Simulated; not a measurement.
# Nb2Sc2O8, r2SCAN +U: a self-consistent calculation at fixed positions

Program: an electronic-structure code (development build), plane waves with its own PAW datasets. The cell is a known structure type with other elements put in, at an estimated volume. It was generated, and needn't be a real material. It carries a charge of -2 e.

## Input

Lengths are in Å, energies in eV and positions fractional. Keys for the starting density, mixing and convergence are left out.

```yaml
crystal:
  lattice:
    - [-3.484166, 3.484166, 3.150916]
    - [3.484166, -3.484166, 3.150916]
    - [3.484166, 3.484166, -3.150916]
  atoms:
    - { symbol: Nb, position: [0.625, 0.375, 0.25] }
    - { symbol: Nb, position: [0.375, 0.625, 0.75] }
    - { symbol: Sc, position: [0.125, 0.875, 0.25] }
    - { symbol: Sc, position: [0.875, 0.125, 0.75] }
    - { symbol: O, position: [0.8038, 0.7467, 0.4429] }
    - { symbol: O, position: [0.7467, 0.8038, 0.9429] }
    - { symbol: O, position: [0.8038, 0.3609, 0.0571] }
    - { symbol: O, position: [0.3609, 0.8038, 0.5571] }
    - { symbol: O, position: [0.1962, 0.6391, 0.9429] }
    - { symbol: O, position: [0.2533, 0.1962, 0.0571] }
    - { symbol: O, position: [0.1962, 0.2533, 0.5571] }
    - { symbol: O, position: [0.6391, 0.1962, 0.4429] }
kpoints:
  mp_grid: { grid: [4, 4, 4], shift: [0.0, 0.0, 0.0] }
magnetization:
  spin_polarized: false
scf:
  occupations: { method: cold, width: 0.2175 }
  lower_state_search: "off"
hamiltonian:
  pseudopotentials: { kind: paw }
  xc: r2scan
  hubbard:
    projectors: all-electron-ortho-atomic
    sites:
      - { species: Sc, l: d, u_eff: 5.24 }
      - { species: O, l: p, u_eff: 4.49 }
total_charge: -2
basis:
  ecutwfc: 500
```

## Result

- Free energy: -17927.9592 eV per cell, -1493.9966 eV per atom (its zero depends on the PAW datasets)
- Energy extrapolated to zero smearing: -17927.9290 eV per cell
- Valence electrons: 98
- k-points at the start of the run: 13
- Spin: not polarised

Electrons near each atom are the smooth valence density's integral over a sphere (radii in Å: Nb 1.40, Sc 1.40, O 0.95). The spheres may overlap, only waves up to 11 Å⁻¹ are summed, and the values aren't ionic charges.

| Atom | Electrons |
|---|---|
| Nb 1 | 13.79 |
| Nb 2 | 13.79 |
| Sc 3 | 9.56 |
| Sc 4 | 9.56 |
| O 5 | 5.99 |
| O 6 | 5.99 |
| O 7 | 5.99 |
| O 8 | 5.99 |
| O 9 | 5.99 |
| O 10 | 5.99 |
| O 11 | 5.99 |
| O 12 | 5.99 |

Eigenvalues of the Hubbard occupation matrices (for one spin):

- Sc 3 3d: 0.07 0.07 0.10 0.13 0.27
- Sc 4 3d: 0.07 0.07 0.10 0.13 0.27
- O 5 2p: 0.83 0.85 0.88
- O 6 2p: 0.83 0.85 0.88
- O 7 2p: 0.83 0.85 0.88
- O 8 2p: 0.83 0.85 0.88
- O 9 2p: 0.83 0.85 0.88
- O 10 2p: 0.83 0.85 0.88
- O 11 2p: 0.83 0.85 0.88
- O 12 2p: 0.83 0.85 0.88

Long-wave Fourier components of the smooth valence density, as the integral over the cell of the density times exp(-iG·r), in electrons:

| h k l | d, Å | Re | Im |
|---|---|---|---|
| 0 1 0 | 4.674 | -1.66 | 0.00 |
| 0 1 -1 | 4.674 | 1.66 | 0.00 |
| 1 0 0 | 4.674 | -1.66 | 0.00 |
| 1 0 -1 | 4.674 | -1.66 | 0.00 |
| 1 -1 -1 | 3.484 | 34.0 | 0.00 |
| 1 -1 1 | 3.484 | -34.0 | 0.00 |
| 0 1 1 | 2.793 | -10.9 | 0.00 |
| 0 1 -2 | 2.793 | 10.9 | 0.00 |
| 1 0 1 | 2.793 | 10.9 | 0.00 |
| 1 0 -2 | 2.793 | 10.9 | 0.00 |
| 1 -2 0 | 2.793 | 10.9 | 0.00 |
| 1 -2 1 | 2.793 | 10.9 | 0.00 |
| 2 -1 0 | 2.793 | 10.9 | 0.00 |
| 2 -1 -1 | 2.793 | -10.9 | 0.00 |

This state isn't known to be the ground state.
